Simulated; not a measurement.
# FeF6Rb2K, a composed functional: a self-consistent calculation at fixed positions

Program: an electronic-structure code (development build), plane waves with its own PAW datasets. The cell is strained, with displaced atoms. It was generated, and needn't be a real material.

## Input

Lengths are in Å, energies in eV and positions fractional. Keys for the starting density, mixing and convergence are left out.

```yaml
crystal:
  lattice:
    - [-0.147529, 4.387166, 4.225375]
    - [4.469, -0.025933, 4.103778]
    - [4.521886, 4.318456, -0.078819]
  atoms:
    - { symbol: Fe, position: [0.99856, 0.017118, 0.976597] }
    - { symbol: F, position: [0.790154, 0.197947, 0.245381] }
    - { symbol: F, position: [0.167061, 0.794584, 0.240041] }
    - { symbol: F, position: [0.158987, 0.801737, 0.801315] }
    - { symbol: F, position: [0.822063, 0.165338, 0.787613] }
    - { symbol: F, position: [0.249118, 0.226515, 0.739983] }
    - { symbol: F, position: [0.727306, 0.801925, 0.239283] }
    - { symbol: Rb, position: [0.274017, 0.240997, 0.224241] }
    - { symbol: Rb, position: [0.725354, 0.735317, 0.733995] }
    - { symbol: K, position: [0.490017, 0.495832, 0.485177] }
kpoints:
  mp_grid: { grid: [4, 4, 4], shift: [0.0, 0.5, 0.5] }
magnetization:
  spin_polarized: false
scf:
  occupations: { method: gaussian, width: 0.0228 }
  lower_state_search: "off"
hamiltonian:
  pseudopotentials: { kind: paw }
  xc: { exchange: { rpw86: 0.68, b88: 0.32 }, correlation: pbesol }
basis:
  ecutwfc: 420
```

## Result

- Free energy: -17562.6357 eV per cell, -1756.2636 eV per atom (its zero depends on the PAW datasets)
- Energy extrapolated to zero smearing: -17562.6291 eV per cell
- Valence electrons: 85
- k-points at the start of the run: 32
- Spin: not polarised

Electrons near each atom are the smooth valence density's integral over a sphere (radii in Å: Fe 1.40, F 0.96, Rb 1.40, K 1.40). The spheres may overlap, only waves up to 11 Å⁻¹ are summed, and the values aren't ionic charges.

| Atom | Electrons |
|---|---|
| Fe 1 | 17.42 |
| F 2 | 6.68 |
| F 3 | 6.71 |
| F 4 | 6.73 |
| F 5 | 6.85 |
| F 6 | 6.72 |
| F 7 | 6.69 |
| Rb 8 | 7.45 |
| Rb 9 | 7.44 |
| K 10 | 8.04 |

Long-wave Fourier components of the smooth valence density, as its integral over the cell times exp(-iG·r), in electrons:

| h k l | d, Å | Re | Im |
|---|---|---|---|
| 1 0 0 | 5.176 | 15.1 | 0.67 |
| 0 0 1 | 5.072 | 11.2 | 0.73 |
| 0 1 0 | 4.987 | 18.7 | -1.23 |
| 1 1 1 | 4.954 | 14.8 | 0.03 |
| 0 1 1 | 4.565 | 21.7 | 0.61 |
| 1 0 1 | 4.365 | 22.5 | 3.92 |
| 1 1 0 | 4.201 | 20.2 | 2.60 |
| 1 -1 0 | 3.188 | 21.0 | 1.97 |
| 1 0 -1 | 3.164 | 15.7 | -4.55 |
| 1 1 2 | 3.122 | 14.4 | 9.42 |
| 2 1 1 | 3.041 | 15.3 | 3.10 |
| 1 2 1 | 3.023 | 14.6 | 5.09 |
| 0 1 -1 | 3.013 | 15.4 | -2.37 |
| 1 -1 -1 | 2.775 | 3.21 | -3.20 |

This state isn't known to be the ground state.
